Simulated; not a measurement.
# Ga4Ni2Y2, PBE: a self-consistent calculation at fixed positions

Program: an electronic-structure code (development build), plane waves with its own PAW datasets. The cell is strained, with displaced atoms. It was generated, and needn't be a real material.

## Input

Lengths are in Å, energies in eV and positions fractional. Keys for the starting density, mixing and convergence are left out.

```yaml
crystal:
  lattice:
    - [4.299562, 0.13545, -0.085131]
    - [1.985018, -4.712448, 0.004191]
    - [0.136423, 0.061597, -6.716519]
  atoms:
    - { symbol: Ga, position: [0.344031, 0.297945, 0.927241] }
    - { symbol: Ga, position: [0.660347, 0.665738, 0.457939] }
    - { symbol: Ga, position: [0.630143, 0.711517, 0.057064] }
    - { symbol: Ga, position: [0.371274, 0.294705, 0.569184] }
    - { symbol: Ni, position: [0.799024, 0.40595, 0.761064] }
    - { symbol: Ni, position: [0.201961, 0.571844, 0.249507] }
    - { symbol: "Y", position: [0.062418, 0.848136, 0.776484] }
    - { symbol: "Y", position: [0.939552, 0.122188, 0.245766] }
kpoints:
  mp_grid: { grid: [5, 4, 3], shift: [0.5, 0.0, 0.5] }
magnetization:
  spin_polarized: false
scf:
  occupations: { method: fermi_dirac }
  lower_state_search: "off"
hamiltonian:
  pseudopotentials: { kind: paw }
  xc: pbe
basis:
  ecutwfc: 420
```

## Result

- Free energy: -34513.2622 eV per cell, -4314.1578 eV per atom (its zero depends on the PAW datasets)
- Energy extrapolated to zero smearing: -34513.2057 eV per cell
- Valence electrons: 110
- k-points at the start of the run: 31
- Spin: not polarised

Electrons near each atom are the smooth valence density's integral over a sphere (radii in Å: Ga 1.40, Ni 1.38, Y 1.40). The spheres may overlap, only waves up to 11 Å⁻¹ are summed, and the values aren't ionic charges.

| Atom | Electrons |
|---|---|
| Ga 1 | 12.35 |
| Ga 2 | 12.20 |
| Ga 3 | 12.24 |
| Ga 4 | 12.28 |
| Ni 5 | 17.96 |
| Ni 6 | 17.81 |
| Y 7 | 9.00 |
| Y 8 | 8.95 |

Long-wave Fourier components of the smooth valence density, as its integral over the cell times exp(-iG·r), in electrons:

| h k l | d, Å | Re | Im |
|---|---|---|---|
| 0 0 1 | 6.712 | 2.55 | 2.83 |
| 0 1 0 | 4.772 | -32.1 | -1.86 |
| 1 0 0 | 4.012 | -3.61 | 0.11 |
| 0 1 -1 | 3.921 | -16.8 | 1.45 |
| 0 1 1 | 3.858 | 21.6 | 0.92 |
| 1 1 0 | 3.821 | -3.59 | 0.61 |
| 1 0 1 | 3.512 | -10.5 | -3.17 |
| 1 0 -1 | 3.379 | 13.4 | -0.03 |
| 1 1 1 | 3.361 | 10.3 | -0.96 |
| 0 0 2 | 3.356 | -12.4 | 2.34 |
| 1 1 -1 | 3.281 | -11.1 | -0.20 |
| 0 1 -2 | 2.767 | 6.50 | 5.30 |
| 0 1 2 | 2.723 | 9.66 | 1.71 |
| 1 -1 0 | 2.639 | 15.5 | -0.84 |

This state isn't known to be the ground state.
